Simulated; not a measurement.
# Ce2Cr2Ge6, a composed functional: a self-consistent calculation at fixed positions

Program: an electronic-structure code (development build), plane waves with its own PAW datasets. The cell is strained, with displaced atoms. It was generated, and needn't be a real material.

## Input

Lengths are in Å, energies in eV and positions fractional. Keys for the starting density, mixing and convergence are left out.

```yaml
crystal:
  lattice:
    - [6.164741, 0.136207, 0.063592]
    - [-2.964412, 5.320685, 0.057728]
    - [0.059168, 0.096182, 5.820652]
  atoms:
    - { symbol: Ce, position: [0.306592, 0.660761, 0.728431] }
    - { symbol: Ce, position: [0.640263, 0.319405, 0.302661] }
    - { symbol: Cr, position: [0.983091, 0.989133, 0.946646] }
    - { symbol: Cr, position: [0.988713, 0.995861, 0.479823] }
    - { symbol: Ge, position: [0.179958, 0.346776, 0.244447] }
    - { symbol: Ge, position: [0.841405, 0.211833, 0.763403] }
    - { symbol: Ge, position: [0.649081, 0.861487, 0.278109] }
    - { symbol: Ge, position: [0.775128, 0.578477, 0.765267] }
    - { symbol: Ge, position: [0.21957, 0.836669, 0.2461] }
    - { symbol: Ge, position: [0.380295, 0.177437, 0.791724] }
kpoints:
  mp_grid: { grid: [4, 4, 3], shift: [0.0, 0.5, 0.5] }
magnetization:
  spin_polarized: false
scf:
  occupations: { method: fermi_dirac }
  lower_state_search: standard
hamiltonian:
  pseudopotentials: { kind: paw }
  xc: { exchange: r2scan, correlation: pbe }
basis:
  ecutwfc: 500
```

## Result

- Free energy: -45757.3836 eV per cell, -4575.7384 eV per atom (its zero depends on the PAW datasets)
- Energy extrapolated to zero smearing: -45757.1506 eV per cell
- Valence electrons: 136
- k-points at the start of the run: 24
- Spin: not polarised

Electrons near each atom are the smooth valence density's integral over a sphere (radii in Å: Ce 1.40, Cr 1.40, Ge 1.40). The spheres may overlap, only waves up to 11 Å⁻¹ are summed, and the values aren't ionic charges.

| Atom | Electrons |
|---|---|
| Ce 1 | 9.31 |
| Ce 2 | 9.33 |
| Cr 3 | 13.69 |
| Cr 4 | 13.64 |
| Ge 5 | 13.07 |
| Ge 6 | 13.30 |
| Ge 7 | 13.22 |
| Ge 8 | 13.17 |
| Ge 9 | 13.06 |
| Ge 10 | 13.18 |

Long-wave Fourier components of the smooth valence density, as its integral over the cell times exp(-iG·r), in electrons:

| h k l | d, Å | Re | Im |
|---|---|---|---|
| 0 0 1 | 5.817 | -0.76 | 2.59 |
| 1 0 0 | 5.449 | 15.8 | 1.51 |
| 0 1 0 | 5.383 | 21.0 | -6.69 |
| 1 -1 0 | 5.249 | 14.6 | 0.00 |
| 1 0 1 | 4.045 | -13.1 | 0.74 |
| 0 1 1 | 4.016 | 12.4 | -10.4 |
| 1 0 -1 | 3.912 | 15.4 | -6.31 |
| 1 -1 1 | 3.898 | 15.6 | -3.40 |
| 1 -1 -1 | 3.896 | -13.5 | -3.86 |
| 0 1 -1 | 3.889 | -12.4 | 4.48 |
| 1 1 0 | 3.161 | 12.3 | -3.88 |
| 2 -1 0 | 3.080 | 12.2 | 11.3 |
| 1 -2 0 | 3.044 | 11.5 | 6.93 |
| 0 0 2 | 2.909 | -46.2 | 20.1 |

This state isn't known to be the ground state.
